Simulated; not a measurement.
# Sc2Al2O2C2, RPBE: a self-consistent calculation at fixed positions

Program: an electronic-structure code (development build), plane waves with its own PAW datasets. The cell is strained, with displaced atoms. It was generated, and needn't be a real material.

## Input

Lengths are in Å, energies in eV and positions fractional. Keys for the starting density, mixing and convergence are left out.

```yaml
crystal:
  lattice:
    - [1.707652, 2.885744, -0.003418]
    - [-1.549967, 2.794704, 0.02766]
    - [-0.148266, -1.850382, 10.126051]
  atoms:
    - { symbol: Sc, position: [0.85038, 0.111201, 0.978035] }
    - { symbol: Sc, position: [0.440659, 0.487549, 0.487885] }
    - { symbol: Al, position: [0.741116, 0.720674, 0.204864] }
    - { symbol: Al, position: [0.160683, 0.272629, 0.773154] }
    - { symbol: O, position: [0.241805, 0.166731, 0.621128] }
    - { symbol: O, position: [0.834018, 0.834351, 0.395893] }
    - { symbol: C, position: [0.550376, 0.703647, 0.821699] }
    - { symbol: C, position: [0.38192, 0.424448, 0.159495] }
kpoints:
  mp_grid: { grid: [6, 6, 2], shift: [0.0, 0.0, 0.0] }
magnetization:
  spin_polarized: false
scf:
  occupations: { method: fermi_dirac }
  lower_state_search: "off"
hamiltonian:
  pseudopotentials: { kind: paw }
  xc: rpbe
basis:
  ecutwfc: 420
```

## Result

- Free energy: -7008.4616 eV per cell, -876.0577 eV per atom (its zero depends on the PAW datasets)
- Energy extrapolated to zero smearing: -7008.4552 eV per cell
- Valence electrons: 48
- k-points at the start of the run: 40
- Spin: not polarised

Electrons near each atom are the smooth valence density's integral over a sphere (radii in Å: Sc 1.40, Al 1.40, O 0.95, C 1.06). The spheres may overlap, only waves up to 11 Å⁻¹ are summed, and the values aren't ionic charges.

| Atom | Electrons |
|---|---|
| Sc 1 | 9.74 |
| Sc 2 | 10.00 |
| Al 3 | 3.19 |
| Al 4 | 4.51 |
| O 5 | 5.85 |
| O 6 | 5.82 |
| C 7 | 4.07 |
| C 8 | 3.96 |

Long-wave Fourier components of the smooth valence density, as its integral over the cell times exp(-iG·r), in electrons:

| h k l | d, Å | Re | Im |
|---|---|---|---|
| 0 0 1 | 10.132 | -4.00 | 1.44 |
| 0 0 2 | 5.066 | 11.9 | 2.59 |
| 0 0 3 | 3.377 | -1.98 | -0.71 |
| 1 0 0 | 2.876 | -3.56 | 1.28 |
| 1 0 -1 | 2.848 | 2.08 | 7.41 |
| 1 1 -1 | 2.822 | -3.07 | -0.71 |
| 1 1 0 | 2.793 | 5.42 | 5.03 |
| 0 1 0 | 2.751 | 0.22 | -3.10 |
| 0 1 -1 | 2.703 | 2.50 | -5.39 |
| 1 0 1 | 2.692 | 7.94 | 5.80 |
| 1 1 -2 | 2.650 | 12.7 | 2.12 |
| 1 0 -2 | 2.625 | 10.6 | 1.52 |
| 0 1 1 | 2.609 | 8.20 | -0.67 |
| 1 1 1 | 2.580 | 12.0 | -3.82 |

This state isn't known to be the ground state.
